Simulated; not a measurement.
# Sn4Au4Mg4, PBEsol: a self-consistent calculation at fixed positions

Program: an electronic-structure code (development build), plane waves with its own PAW datasets. The cell is strained, with displaced atoms. It was generated, and needn't be a real material.

## Input

Lengths are in Å, energies in eV and positions fractional. Keys for the starting density, mixing and convergence are left out.

```yaml
crystal:
  lattice:
    - [-3.24682, 6.542661, 3.210634]
    - [3.3, -3.384055, 6.699897]
    - [3.245014, 3.282156, -0.023457]
  atoms:
    - { symbol: Sn, position: [0.020151, 0.044193, 0.968014] }
    - { symbol: Sn, position: [0.021362, 0.526178, 0.509999] }
    - { symbol: Sn, position: [0.509942, 0.792722, 0.732865] }
    - { symbol: Sn, position: [0.498951, 0.217154, 0.226618] }
    - { symbol: Au, position: [0.140152, 0.182774, 0.449844] }
    - { symbol: Au, position: [0.14917, 0.657019, 0.91306] }
    - { symbol: Au, position: [0.634018, 0.933867, 0.161837] }
    - { symbol: Au, position: [0.629616, 0.403774, 0.730023] }
    - { symbol: Mg, position: [0.258492, 0.386759, 0.901789] }
    - { symbol: Mg, position: [0.189785, 0.847363, 0.435326] }
    - { symbol: Mg, position: [0.766958, 0.130806, 0.588939] }
    - { symbol: Mg, position: [0.723924, 0.631009, 0.185495] }
kpoints:
  mp_grid: { grid: [3, 3, 4], shift: [0.5, 0.5, 0.0] }
magnetization:
  spin_polarized: false
scf:
  occupations: { method: fermi_dirac, width: 0.0388 }
  lower_state_search: "off"
hamiltonian:
  pseudopotentials: { kind: paw }
  xc: pbesol
basis:
  ecutwfc: 420
```

## Result

- Free energy: -83478.8652 eV per cell, -6956.5721 eV per atom (its zero depends on the PAW datasets)
- Energy extrapolated to zero smearing: -83478.8512 eV per cell
- Valence electrons: 172
- k-points at the start of the run: 19
- Spin: not polarised

Electrons near each atom are the smooth valence density's integral over a sphere (radii in Å: Sn 1.40, Au 1.40, Mg 1.40). The spheres may overlap, only waves up to 11 Å⁻¹ are summed, and the values aren't ionic charges.

| Atom | Electrons |
|---|---|
| Sn 1 | 12.33 |
| Sn 2 | 12.35 |
| Sn 3 | 12.28 |
| Sn 4 | 12.31 |
| Au 5 | 18.03 |
| Au 6 | 18.06 |
| Au 7 | 18.01 |
| Au 8 | 17.90 |
| Mg 9 | 8.98 |
| Mg 10 | 8.95 |
| Mg 11 | 8.94 |
| Mg 12 | 8.78 |

Long-wave Fourier components of the smooth valence density, as its integral over the cell times exp(-iG·r), in electrons:

| h k l | d, Å | Re | Im |
|---|---|---|---|
| 0 1 0 | 8.069 | 3.09 | -4.36 |
| 1 0 0 | 7.503 | 0.04 | -3.90 |
| 1 -1 0 | 6.055 | -5.30 | 5.22 |
| 1 1 0 | 5.066 | -2.17 | 6.33 |
| 1 0 1 | 4.415 | -4.60 | 4.71 |
| 0 0 1 | 4.407 | 0.24 | 6.49 |
| 0 2 0 | 4.035 | -2.90 | -7.82 |
| 1 -1 1 | 3.985 | 1.54 | -0.49 |
| 0 1 1 | 3.932 | -2.54 | -7.32 |
| 1 -2 0 | 3.849 | 22.2 | 56.4 |
| 0 1 -1 | 3.806 | 1.37 | 40.1 |
| 1 1 1 | 3.771 | 5.43 | 53.0 |
| 2 0 0 | 3.752 | 0.46 | -65.6 |
| 2 -1 0 | 3.658 | 1.78 | 1.41 |

This state isn't known to be the ground state.
